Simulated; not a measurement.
# O4Zn2Br5, r2SCAN: a self-consistent calculation at fixed positions

Program: an electronic-structure code (development build), plane waves with its own PAW datasets. The cell is a known structure type with other elements put in, then strained and with its atoms displaced. It was generated, and needn't be a real material.

## Input

Lengths are in Å, energies in eV and positions fractional. Keys for the starting density, mixing and convergence are left out.

```yaml
crystal:
  lattice:
    - [5.962869, 0.052424, 0.051263]
    - [-0.486887, 6.076446, -0.012199]
    - [-1.354458, 2.532172, 7.293016]
  atoms:
    - { symbol: O, position: [0.136741, 0.461472, 0.535843] }
    - { symbol: Zn, position: [0.333781, 0.534214, 0.448519] }
    - { symbol: Br, position: [0.591976, 0.748527, 0.576123] }
    - { symbol: Br, position: [0.953718, 0.041703, 0.264417] }
    - { symbol: Br, position: [0.114031, 0.861408, 0.78478] }
    - { symbol: O, position: [0.530093, 0.323445, 0.439937] }
    - { symbol: Br, position: [0.779141, 0.629392, 0.052515] }
    - { symbol: O, position: [0.843829, 0.235889, 0.859827] }
    - { symbol: O, position: [0.337957, 0.713224, 0.231405] }
    - { symbol: Zn, position: [0.994534, 0.001099, 0.984893] }
    - { symbol: Br, position: [0.331946, 0.235453, 0.006744] }
kpoints:
  mp_grid: { grid: [3, 3, 3], shift: [0.5, 0.5, 0.5] }
magnetization:
  spin_polarized: false
scf:
  occupations: { method: fermi_dirac }
  lower_state_search: "off"
hamiltonian:
  pseudopotentials: { kind: paw }
  xc: r2scan
basis:
  ecutwfc: 500
```

## Result

- Free energy: -22868.6636 eV per cell, -2078.9694 eV per atom (its zero depends on the PAW datasets)
- Energy extrapolated to zero smearing: -22868.3029 eV per cell
- Valence electrons: 83
- k-points at the start of the run: 14
- Spin: not polarised

Electrons near each atom are the smooth valence density's integral over a sphere (radii in Å: O 0.95, Zn 1.40, Br 1.40). The spheres may overlap, only waves up to 11 Å⁻¹ are summed, and the values aren't ionic charges.

| Atom | Electrons |
|---|---|
| O 1 | 5.77 |
| Zn 2 | 14.45 |
| Br 3 | 5.90 |
| Br 4 | 5.90 |
| Br 5 | 5.97 |
| O 6 | 5.32 |
| Br 7 | 5.84 |
| O 8 | 5.46 |
| O 9 | 5.46 |
| Zn 10 | 12.47 |
| Br 11 | 5.85 |

Long-wave Fourier components of the smooth valence density, as its integral over the cell times exp(-iG·r), in electrons:

| h k l | d, Å | Re | Im |
|---|---|---|---|
| 0 0 1 | 7.308 | 1.00 | -4.10 |
| 1 0 0 | 5.884 | 6.73 | -10.4 |
| 0 1 0 | 5.745 | -2.96 | 2.35 |
| 0 1 1 | 5.470 | 27.1 | 0.44 |
| 1 0 -1 | 4.952 | 25.2 | 3.69 |
| 1 -1 -1 | 4.288 | 3.65 | -11.7 |
| 1 0 1 | 4.285 | 14.4 | 17.9 |
| 1 -1 0 | 4.149 | 15.8 | 11.5 |
| 1 1 0 | 4.073 | 22.8 | 6.71 |
| 0 1 -1 | 3.933 | 20.1 | -7.66 |
| 1 1 1 | 3.773 | 7.21 | -15.8 |
| 0 1 2 | 3.676 | 0.11 | -6.47 |
| 0 0 2 | 3.654 | 20.1 | 8.63 |
| 1 1 -1 | 3.376 | 0.28 | -7.20 |

This state isn't known to be the ground state.
